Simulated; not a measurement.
# Cd2Na2Sb2, r2SCAN: a self-consistent calculation at fixed positions

Program: an electronic-structure code (development build), plane waves with its own PAW datasets. The cell is a known structure type with other elements put in, at an estimated volume. It was generated, and needn't be a real material.

## Input

Lengths are in Å, energies in eV and positions fractional. Keys for the starting density, mixing and convergence are left out.

```yaml
crystal:
  lattice:
    - [4.599513, 0.0, 0.0]
    - [0.0, 4.599513, 0.0]
    - [0.0, 0.0, 7.759088]
  atoms:
    - { symbol: Cd, position: [0.75, 0.25, 0.5] }
    - { symbol: Cd, position: [0.25, 0.75, 0.5] }
    - { symbol: Na, position: [0.25, 0.25, 0.153] }
    - { symbol: Na, position: [0.75, 0.75, 0.847] }
    - { symbol: Sb, position: [0.25, 0.25, 0.721] }
    - { symbol: Sb, position: [0.75, 0.75, 0.279] }
kpoints:
  mp_grid: { grid: [4, 4, 3], shift: [0.0, 0.0, 0.0] }
magnetization:
  spin_polarized: false
scf:
  occupations: { method: fermi_dirac, width: 0.0183 }
  lower_state_search: "off"
hamiltonian:
  pseudopotentials: { kind: paw }
  xc: r2scan
basis:
  ecutwfc: 500
```

## Result

- Free energy: -32514.1407 eV per cell, -5419.0235 eV per atom (its zero depends on the PAW datasets)
- Energy extrapolated to zero smearing: -32514.1407 eV per cell
- Valence electrons: 88
- k-points at the start of the run: 12
- Spin: not polarised

Electrons near each atom are the smooth valence density's integral over a sphere (radii in Å: Cd 1.40, Na 1.40, Sb 1.40). The spheres may overlap, only waves up to 11 Å⁻¹ are summed, and the values aren't ionic charges.

| Atom | Electrons |
|---|---|
| Cd 1 | 18.77 |
| Cd 2 | 18.77 |
| Na 3 | 8.18 |
| Na 4 | 8.18 |
| Sb 5 | 13.24 |
| Sb 6 | 13.24 |

Long-wave Fourier components of the smooth valence density, as the integral over the cell of the density times exp(-iG·r), in electrons:

| h k l | d, Å | Re | Im |
|---|---|---|---|
| 0 0 1 | 7.759 | -32.6 | 0.00 |
| 0 1 1 | 3.957 | 9.50 | 0.00 |
| 0 1 -1 | 3.957 | -9.50 | 0.00 |
| 1 0 1 | 3.957 | 9.50 | 0.00 |
| 1 0 -1 | 3.957 | -9.50 | 0.00 |
| 0 0 2 | 3.880 | 5.84 | 0.00 |
| 1 1 0 | 3.252 | -4.36 | 0.00 |
| 1 -1 0 | 3.252 | 4.36 | 0.00 |
| 1 1 1 | 2.999 | -31.3 | 0.00 |
| 1 1 -1 | 2.999 | -31.3 | 0.00 |
| 1 -1 1 | 2.999 | 31.3 | 0.00 |
| 1 -1 -1 | 2.999 | 31.3 | 0.00 |
| 0 1 2 | 2.966 | -18.6 | 0.00 |
| 0 1 -2 | 2.966 | 18.6 | 0.00 |

This state isn't known to be the ground state.
